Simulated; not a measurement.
# Th2TeN2, a composed functional: a self-consistent calculation at fixed positions

Program: an electronic-structure code (development build), plane waves with its own PAW datasets. The cell is strained, with displaced atoms. It was generated, and needn't be a real material.

## Input

Lengths are in Å, energies in eV and positions fractional. Keys for the starting density, mixing and convergence are left out.

```yaml
crystal:
  lattice:
    - [0.052616, 4.173698, 0.002338]
    - [4.159595, 0.052616, -0.108202]
    - [2.278086, 2.10944, -6.430951]
  atoms:
    - { symbol: Th, position: [0.356911, 0.378103, 0.308118] }
    - { symbol: Th, position: [0.600217, 0.660258, 0.680566] }
    - { symbol: Te, position: [0.031238, 0.001977, 0.050406] }
    - { symbol: "N", position: [0.203096, 0.739081, 0.502307] }
    - { symbol: "N", position: [0.814622, 0.235965, 0.462557] }
kpoints:
  mp_grid: { grid: [5, 5, 3], shift: [0.0, 0.0, 0.0] }
magnetization:
  spin_polarized: false
scf:
  occupations: { method: fermi_dirac, width: 0.0903 }
  lower_state_search: "off"
hamiltonian:
  pseudopotentials: { kind: paw }
  xc: { exchange: r2scan, correlation: pbesol }
basis:
  ecutwfc: 500
```

## Result

- Free energy: -34305.9883 eV per cell, -6861.1977 eV per atom (its zero depends on the PAW datasets)
- Energy extrapolated to zero smearing: -34305.9883 eV per cell
- Valence electrons: 50
- k-points at the start of the run: 38
- Spin: not polarised

Electrons near each atom are the smooth valence density's integral over a sphere (radii in Å: Th 1.40, Te 1.40, N 1.02). The spheres may overlap, only waves up to 11 Å⁻¹ are summed, and the values aren't ionic charges.

| Atom | Electrons |
|---|---|
| Th 1 | 8.71 |
| Th 2 | 8.55 |
| Te 3 | 14.27 |
| N 4 | 4.98 |
| N 5 | 5.00 |

Long-wave Fourier components of the smooth valence density, as its integral over the cell times exp(-iG·r), in electrons:

| h k l | d, Å | Re | Im |
|---|---|---|---|
| 0 0 1 | 6.371 | -3.13 | -5.73 |
| 0 1 1 | 4.013 | 4.40 | -3.46 |
| 1 0 0 | 3.968 | 5.83 | -3.70 |
| 1 0 1 | 3.963 | 4.13 | -6.49 |
| 0 1 0 | 3.889 | 4.27 | 0.68 |
| 0 0 2 | 3.186 | 9.14 | -4.75 |
| 0 1 2 | 3.052 | 17.5 | -5.60 |
| 1 1 1 | 2.982 | 8.36 | -5.25 |
| 1 0 -1 | 2.980 | 13.1 | 2.24 |
| 1 0 2 | 2.974 | 14.4 | -5.23 |
| 1 -1 0 | 2.907 | 9.40 | 1.06 |
| 0 1 -1 | 2.894 | 16.4 | 1.57 |
| 1 1 2 | 2.739 | 7.94 | -5.22 |
| 1 -1 -1 | 2.684 | 12.3 | -0.67 |

This state isn't known to be the ground state.
